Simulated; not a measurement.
# Cs2Cl6Au2, PBE: a self-consistent calculation at fixed positions

Program: an electronic-structure code (development build), plane waves with its own PAW datasets. The cell is strained, with displaced atoms. It was generated, and needn't be a real material.

## Input

Lengths are in Å, energies in eV and positions fractional. Keys for the starting density, mixing and convergence are left out.

```yaml
crystal:
  lattice:
    - [-3.559731, 3.561172, 4.96696]
    - [3.564247, -3.556453, 4.966813]
    - [3.55464, 3.551361, -4.963576]
  atoms:
    - { symbol: Cs, position: [0.746007, 0.261282, 0.5031] }
    - { symbol: Cs, position: [0.278146, 0.780248, 0.534184] }
    - { symbol: Cl, position: [0.261318, 0.292141, 0.523575] }
    - { symbol: Cl, position: [0.285526, 0.762986, 0.024671] }
    - { symbol: Cl, position: [0.755822, 0.742584, 0.503408] }
    - { symbol: Cl, position: [0.707929, 0.249903, 0.967621] }
    - { symbol: Au, position: [0.519657, 0.510901, 0.006737] }
    - { symbol: Cl, position: [0.197187, 0.176559, 0.966609] }
    - { symbol: Cl, position: [0.770181, 0.771139, 0.954949] }
    - { symbol: Au, position: [0.004119, 0.021445, 0.008063] }
kpoints:
  mp_grid: { grid: [3, 3, 4], shift: [0.0, 0.0, 0.0] }
magnetization:
  spin_polarized: false
scf:
  occupations: { method: fermi_dirac }
  lower_state_search: "off"
hamiltonian:
  pseudopotentials: { kind: paw }
  xc: pbe
basis:
  ecutwfc: 420
```

## Result

- Free energy: -44124.5280 eV per cell, -4412.4528 eV per atom (its zero depends on the PAW datasets)
- Energy extrapolated to zero smearing: -44124.5071 eV per cell
- Valence electrons: 98
- k-points at the start of the run: 19
- Spin: not polarised

Electrons near each atom are the smooth valence density's integral over a sphere (radii in Å: Cs 1.40, Cl 1.28, Au 1.40). The spheres may overlap, only waves up to 11 Å⁻¹ are summed, and the values aren't ionic charges.

| Atom | Electrons |
|---|---|
| Cs 1 | 6.71 |
| Cs 2 | 6.72 |
| Cl 3 | 6.25 |
| Cl 4 | 6.24 |
| Cl 5 | 6.24 |
| Cl 6 | 6.33 |
| Au 7 | 17.88 |
| Cl 8 | 6.79 |
| Cl 9 | 6.45 |
| Au 10 | 18.52 |

Long-wave Fourier components of the smooth valence density, as the integral over the cell of the density times exp(-iG·r), in electrons:

| h k l | d, Å | Re | Im |
|---|---|---|---|
| 0 1 0 | 5.789 | 2.68 | -0.40 |
| 1 0 0 | 5.786 | -1.59 | 1.89 |
| 1 0 -1 | 5.784 | 1.82 | 1.25 |
| 0 1 -1 | 5.780 | 3.71 | -1.17 |
| 1 -1 0 | 5.035 | 30.6 | -0.53 |
| 0 0 1 | 5.028 | 30.3 | 3.77 |
| 1 1 -1 | 4.967 | 31.8 | -4.52 |
| 1 -1 -1 | 3.559 | 25.4 | -0.77 |
| 1 -1 1 | 3.556 | 26.2 | 0.11 |
| 2 0 -1 | 3.536 | 26.7 | -2.99 |
| 0 2 -1 | 3.536 | 26.6 | -6.00 |
| 1 1 0 | 3.536 | 26.3 | -6.99 |
| 1 1 -2 | 3.531 | 27.2 | -1.00 |
| 1 -2 0 | 3.033 | 1.08 | 1.88 |

This state isn't known to be the ground state.
